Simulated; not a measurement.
# Ni2, PBEsol: a self-consistent calculation at fixed positions

Program: an electronic-structure code (development build), plane waves with its own PAW datasets. The cell is a known structure type with other elements put in, at an estimated volume. It was generated, and needn't be a real material.

## Input

Lengths are in Å, energies in eV and positions fractional. Keys for the starting density, mixing and convergence are left out.

```yaml
crystal:
  lattice:
    - [2.41004251, 0.0, 0.0]
    - [-1.20502125, 2.08715804, 0.0]
    - [0.0, 0.0, 3.90426886]
  atoms:
    - { symbol: Ni, position: [0.333333333, 0.666666667, 0.25], spin: 1.38, spin_axis: [-0.80037, 0.01655, -0.59928] }
    - { symbol: Ni, position: [0.666666667, 0.333333333, 0.75], spin: 1.38, spin_axis: [-0.50777, -0.8426, -0.17944] }
kpoints:
  mp_grid: { grid: [8, 8, 5], shift: [0.0, 0.0, 0.0] }
magnetization:
  noncollinear: true
  spin_orbit: false
scf:
  occupations: { method: fermi_dirac, width: 0.1052 }
hamiltonian:
  pseudopotentials: { kind: paw }
  xc: pbesol
basis:
  ecutwfc: 420
```

## Result

The moments were held by a constraint that the input above leaves out: spin_locking {"lock_directions": true}.

- Free energy: -11609.8673 eV per cell, -5804.9336 eV per atom (its zero depends on the PAW datasets)
- Energy extrapolated to zero smearing: -11609.7947 eV per cell
- Valence electrons: 36
- k-points at the start of the run: 30
- Spin: spinor wavefunctions
- Total spin moment of the cell: about (-0.7, -0.5, -0.4) μB

Electrons near each atom are the smooth valence density's integral over a sphere (radii in Å: Ni 1.38). The spheres may overlap, only waves up to 11 Å⁻¹ are summed, and the values aren't ionic charges. The spin moments are the program's own, under a smooth weight round each atom that overlaps its neighbours', so an atom can show some of a neighbour's spin and they needn't add up to the total.

| Atom | Electrons | Spin moment (x, y, z), μB |
|---|---|---|
| Ni 1 | 18.28 | -0.46, 0.00, -0.34 |
| Ni 2 | 18.28 | -0.30, -0.48, -0.11 |

Long-wave Fourier components of the smooth valence density, as its integral over the cell times exp(-iG·r), in electrons:

| h k l | d, Å | Re | Im |
|---|---|---|---|
| 0 1 0 | 2.087 | -10.8 | 0.00 |
| 1 0 0 | 2.087 | -10.8 | 0.00 |
| 1 -1 0 | 2.087 | -10.8 | 0.00 |
| 0 0 2 | 1.952 | -20.4 | 0.00 |
| 0 1 1 | 1.841 | 16.8 | 0.00 |
| 0 1 -1 | 1.841 | -16.8 | 0.00 |
| 1 0 1 | 1.841 | -16.8 | 0.00 |
| 1 0 -1 | 1.841 | 16.8 | 0.00 |
| 1 -1 1 | 1.841 | 16.8 | 0.00 |
| 1 -1 -1 | 1.841 | -16.8 | 0.00 |
| 0 1 2 | 1.426 | 7.30 | 0.00 |
| 0 1 -2 | 1.426 | 7.30 | 0.00 |
| 1 0 2 | 1.426 | 7.30 | 0.00 |
| 1 0 -2 | 1.426 | 7.30 | 0.00 |
